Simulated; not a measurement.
# Au3Ga4, ωPBEh: a self-consistent calculation at fixed positions

Program: an electronic-structure code (development build), plane waves with its own PAW datasets. The cell is a crystal's, with a point defect. It was generated, and needn't be a real material.

## Input

Lengths are in Å, energies in eV and positions fractional. Keys for the starting density, mixing and convergence are left out.

```yaml
crystal:
  lattice:
    - [6.42484, 0.035139, 0.014964]
    - [0.034425, 6.55912, -0.026869]
    - [0.008002, -0.014667, 3.543199]
  atoms:
    - { symbol: Au, position: [0.182735, 0.976774, 0.286561] }
    - { symbol: Au, position: [0.81117, 0.012371, 0.760942] }
    - { symbol: Au, position: [0.661118, 0.495191, 0.688548] }
    - { symbol: Ga, position: [0.598875, 0.203346, 0.308968] }
    - { symbol: Ga, position: [0.415682, 0.784034, 0.724742] }
    - { symbol: Ga, position: [0.077804, 0.309158, 0.780709] }
    - { symbol: Ga, position: [0.896686, 0.664666, 0.242926] }
kpoints:
  mp_grid: { grid: [2, 2, 3], shift: [0, 0, 0] }
magnetization:
  spin_polarized: false
scf:
  occupations: { method: fermi_dirac }
hamiltonian:
  pseudopotentials: { kind: paw }
  xc: wpbeh
basis:
  ecutwfc: 420
```

## Result

The hybrid ran on the mesh above. Its free energy and density were then corrected to a 3×3×5 mesh, by adding the change that a PBE run showed between the two meshes.

- Free energy: -54556.1905 eV per cell, -7793.7415 eV per atom (its zero depends on the PAW datasets)
- Valence electrons: 109
- k-points at the start of the run: 8
- Spin: not polarised

Electrons near each atom are the smooth valence density's integral over a sphere (radii in Å: Au 1.40, Ga 1.40). The spheres may overlap, only waves up to 11 Å⁻¹ are summed, and the values aren't ionic charges.

| Atom | Electrons |
|---|---|
| Au 1 | 17.84 |
| Au 2 | 17.92 |
| Au 3 | 18.04 |
| Ga 4 | 12.06 |
| Ga 5 | 11.91 |
| Ga 6 | 11.73 |
| Ga 7 | 11.89 |

Long-wave Fourier components of the smooth valence density, as its integral over the cell times exp(-iG·r), in electrons:

| h k l | d, Å | Re | Im |
|---|---|---|---|
| 0 1 0 | 6.559 | 12.4 | 0.03 |
| 1 0 0 | 6.425 | 4.34 | 17.1 |
| 1 1 0 | 4.614 | 12.2 | -14.9 |
| 1 -1 0 | 4.565 | 3.04 | -12.0 |
| 0 0 1 | 3.543 | -9.96 | 13.0 |
| 0 2 0 | 3.279 | 9.17 | -0.83 |
| 2 0 0 | 3.212 | -7.28 | -11.3 |
| 0 1 -1 | 3.128 | -1.70 | 10.1 |
| 1 0 1 | 3.109 | -4.53 | -8.83 |
| 0 1 1 | 3.107 | 2.77 | -9.73 |
| 1 0 -1 | 3.096 | 19.4 | 4.00 |
| 1 2 0 | 2.934 | 23.0 | 10.7 |
| 1 -2 0 | 2.908 | -9.94 | 10.2 |
| 2 1 0 | 2.897 | -40.1 | 5.81 |

This state isn't known to be the ground state.
